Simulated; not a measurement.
# Ni4Sr2Sb4, PBE: a self-consistent calculation at fixed positions

Program: an electronic-structure code (development build), plane waves with its own PAW datasets. The cell is strained, with displaced atoms. It was generated, and needn't be a real material.

## Input

Lengths are in Å, energies in eV and positions fractional. Keys for the starting density, mixing and convergence are left out.

```yaml
crystal:
  lattice:
    - [-2.408822, 6.791836, 5.779619]
    - [4.362805, -0.010202, -0.175589]
    - [2.388418, 2.165948, -5.666383]
  atoms:
    - { symbol: Ni, position: [0.376043, 0.311762, 0.819796] }
    - { symbol: Ni, position: [0.861276, 0.315944, 0.358238] }
    - { symbol: Ni, position: [0.10716, 0.726289, 0.586261] }
    - { symbol: Ni, position: [0.608633, 0.697977, 0.11759] }
    - { symbol: Sr, position: [0.018898, 0.993509, 0.057114] }
    - { symbol: Sr, position: [0.498942, 0.876444, 0.484722] }
    - { symbol: Sb, position: [0.199452, 0.404755, 0.424149] }
    - { symbol: Sb, position: [0.691092, 0.269928, 0.964188] }
    - { symbol: Sb, position: [0.318684, 0.554141, 0.088312] }
    - { symbol: Sb, position: [0.816299, 0.674681, 0.58247] }
kpoints:
  mp_grid: { grid: [2, 5, 3], shift: [0.0, 0.5, 0.5] }
magnetization:
  spin_polarized: false
scf:
  occupations: { method: fermi_dirac }
  lower_state_search: "off"
hamiltonian:
  pseudopotentials: { kind: paw }
  xc: pbe
basis:
  ecutwfc: 420
```

## Result

- Free energy: -56387.0793 eV per cell, -5638.7079 eV per atom (its zero depends on the PAW datasets)
- Energy extrapolated to zero smearing: -56386.9531 eV per cell
- Valence electrons: 152
- k-points at the start of the run: 16
- Spin: not polarised

Electrons near each atom are the smooth valence density's integral over a sphere (radii in Å: Ni 1.38, Sr 1.40, Sb 1.40). The spheres may overlap, only waves up to 11 Å⁻¹ are summed, and the values aren't ionic charges.

| Atom | Electrons |
|---|---|
| Ni 1 | 17.53 |
| Ni 2 | 17.51 |
| Ni 3 | 17.45 |
| Ni 4 | 17.64 |
| Sr 5 | 8.13 |
| Sr 6 | 8.17 |
| Sb 7 | 13.46 |
| Sb 8 | 13.32 |
| Sb 9 | 13.34 |
| Sb 10 | 13.22 |

Long-wave Fourier components of the smooth valence density, as the integral over the cell of the density times exp(-iG·r), in electrons:

| h k l | d, Å | Re | Im |
|---|---|---|---|
| 1 0 0 | 8.386 | -2.03 | -0.06 |
| 0 0 1 | 5.662 | -4.96 | -7.31 |
| 1 0 -1 | 5.593 | -46.8 | 8.28 |
| 2 0 0 | 4.193 | -15.2 | 1.65 |
| 1 -1 -1 | 4.168 | -8.38 | -0.64 |
| 1 0 1 | 4.122 | -19.8 | 1.96 |
| 2 0 -1 | 4.042 | 6.90 | -5.63 |
| 0 1 0 | 3.954 | -33.9 | 2.46 |
| 0 1 1 | 3.891 | 4.44 | -7.90 |
| 1 -1 0 | 3.809 | 3.97 | 6.77 |
| 2 -1 -1 | 3.591 | 5.16 | -0.20 |
| 1 1 0 | 3.381 | 3.38 | 9.91 |
| 2 -1 0 | 3.126 | -11.1 | -24.7 |
| 1 1 1 | 3.116 | -10.3 | -7.05 |

This state isn't known to be the ground state. Spin polarisation was switched off, and a magnetic state may lie much lower.
